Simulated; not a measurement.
# Zn2O2Ni, HSE06: a self-consistent calculation at fixed positions

Program: an electronic-structure code (development build), plane waves with its own PAW datasets. The cell is a known structure type with other elements put in, at an estimated volume. It was generated, and needn't be a real material.

## Input

Lengths are in Å, energies in eV and positions fractional. Keys for the starting density, mixing and convergence are left out.

```yaml
crystal:
  lattice:
    - [2.760866, 0.0, 0.0]
    - [-1.380433, 2.390983, 0.0]
    - [-1.380433, 0.796994, 7.606301]
  atoms:
    - { symbol: Zn, position: [0.2137, 0.7863, 0.6411] }
    - { symbol: Zn, position: [0.7863, 0.2137, 0.3589] }
    - { symbol: O, position: [0.3762, 0.6238, 0.1286] }
    - { symbol: O, position: [0.6238, 0.3762, 0.8714] }
    - { symbol: Ni, position: [0.0, 0.0, 0.0], spin: 2.0 }
kpoints:
  mp_grid: { grid: [7, 7, 3], shift: [0, 0, 0] }
magnetization:
  spin_polarized: true
scf:
  occupations: { method: gaussian, width: 0.0517 }
hamiltonian:
  pseudopotentials: { kind: paw }
  xc: hse06
basis:
  ecutwfc: 420
```

## Result

- Free energy: -13607.7375 eV per cell, -2721.5475 eV per atom (its zero depends on the PAW datasets)
- Energy extrapolated to zero smearing: -13607.7374 eV per cell
- Valence electrons: 54
- k-points at the start of the run: 44
- Spin: collinear
- Total spin moment of the cell: about 1.8 μB

Electrons near each atom are the smooth valence density's integral over a sphere (radii in Å: Zn 1.40, O 0.95, Ni 1.38). The spheres may overlap, only waves up to 11 Å⁻¹ are summed, and the values aren't ionic charges. The spin moments are the program's own, from other spheres that don't overlap.

| Atom | Electrons | Spin moment, μB |
|---|---|---|
| Zn 1 | 11.26 | 0.02 |
| Zn 2 | 11.26 | 0.02 |
| O 3 | 5.79 | 0.07 |
| O 4 | 5.79 | 0.07 |
| Ni 5 | 19.35 | 1.43 |

Long-wave Fourier components of the smooth valence density, as its integral over the cell times exp(-iG·r), in electrons:

| h k l | d, Å | Re | Im |
|---|---|---|---|
| 0 0 1 | 7.606 | 10.9 | 0.00 |
| 0 0 2 | 3.803 | 10.7 | 0.00 |
| 0 0 3 | 2.535 | 19.7 | 0.00 |
| 0 1 0 | 2.378 | 9.91 | 0.00 |
| 1 0 0 | 2.378 | 9.91 | 0.00 |
| 1 -1 -1 | 2.378 | 9.92 | 0.00 |
| 0 1 1 | 2.340 | -1.07 | 0.00 |
| 1 0 -1 | 2.340 | -1.07 | 0.00 |
| 1 -1 0 | 2.340 | -1.07 | 0.00 |
| 0 1 -1 | 2.205 | 12.9 | 0.00 |
| 1 0 1 | 2.205 | 12.9 | 0.00 |
| 1 -1 -2 | 2.205 | 12.9 | 0.00 |
| 0 1 2 | 2.118 | 28.0 | 0.00 |
| 1 0 -2 | 2.118 | 28.0 | 0.00 |

This state isn't known to be the ground state.
